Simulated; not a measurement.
# F6K2Co, r2SCAN: a self-consistent calculation at fixed positions

Program: an electronic-structure code (development build), plane waves with its own PAW datasets. The cell is a known structure type with other elements put in, then strained and with its atoms displaced. It was generated, and needn't be a real material.

## Input

Lengths are in Å, energies in eV and positions fractional. Keys for the starting density, mixing and convergence are left out.

```yaml
crystal:
  lattice:
    - [0.013714, 4.168168, 4.158183]
    - [4.179859, 0.014964, 4.156933]
    - [4.107727, 4.094786, 0.087096]
  atoms:
    - { symbol: F, position: [0.803268, 0.19692, 0.205217] }
    - { symbol: F, position: [0.194471, 0.817491, 0.189228] }
    - { symbol: F, position: [0.182018, 0.820603, 0.806181] }
    - { symbol: F, position: [0.804557, 0.192326, 0.802091] }
    - { symbol: F, position: [0.203062, 0.192094, 0.799486] }
    - { symbol: F, position: [0.809279, 0.813032, 0.189943] }
    - { symbol: K, position: [0.264037, 0.221479, 0.260763] }
    - { symbol: K, position: [0.759091, 0.752404, 0.745671] }
    - { symbol: Co, position: [0.991468, 0.001644, 0.010735] }
kpoints:
  mp_grid: { grid: [4, 4, 4], shift: [0.0, 0.0, 0.5] }
magnetization:
  spin_polarized: true
scf:
  occupations: { method: cold, width: 0.0345 }
hamiltonian:
  pseudopotentials: { kind: paw }
  xc: r2scan
basis:
  ecutwfc: 500
```

## Result

- Free energy: -13076.6487 eV per cell, -1452.9610 eV per atom (its zero depends on the PAW datasets)
- Energy extrapolated to zero smearing: -13076.6487 eV per cell
- Valence electrons: 77
- k-points at the start of the run: 32
- Spin: collinear
- Total spin moment of the cell: about 1.0 μB

Electrons near each atom are the smooth valence density's integral over a sphere (radii in Å: F 0.96, K 1.40, Co 1.39). The spheres may overlap, only waves up to 11 Å⁻¹ are summed, and the values aren't ionic charges. The spin moments are the program's own, from other spheres that don't overlap.

| Atom | Electrons | Spin moment, μB |
|---|---|---|
| F 1 | 6.89 | 0.02 |
| F 2 | 6.93 | 0.02 |
| F 3 | 6.92 | 0.02 |
| F 4 | 6.88 | 0.01 |
| F 5 | 6.86 | 0.02 |
| F 6 | 7.00 | 0.04 |
| K 7 | 7.80 | 0.00 |
| K 8 | 7.79 | 0.00 |
| Co 9 | 23.70 | 0.70 |

Long-wave Fourier components of the smooth valence density, as its integral over the cell times exp(-iG·r), in electrons:

| h k l | d, Å | Re | Im |
|---|---|---|---|
| 1 1 1 | 4.807 | 26.7 | -0.66 |
| 1 0 0 | 4.786 | 27.6 | 0.83 |
| 0 1 0 | 4.784 | 30.4 | -0.62 |
| 0 0 1 | 4.673 | 26.5 | -0.77 |
| 0 1 1 | 4.136 | 16.7 | -0.83 |
| 1 0 1 | 4.123 | 16.7 | 0.76 |
| 1 1 0 | 4.113 | 16.8 | 0.54 |
| 1 2 1 | 2.947 | 16.6 | 1.06 |
| 2 1 1 | 2.944 | 15.9 | 0.02 |
| 1 -1 0 | 2.941 | 16.8 | -2.06 |
| 1 1 2 | 2.899 | 15.4 | -0.81 |
| 1 0 -1 | 2.886 | 15.8 | 0.60 |
| 0 1 -1 | 2.881 | 16.3 | 2.32 |
| 0 2 1 | 2.512 | 9.23 | -0.03 |

This state isn't known to be the ground state.
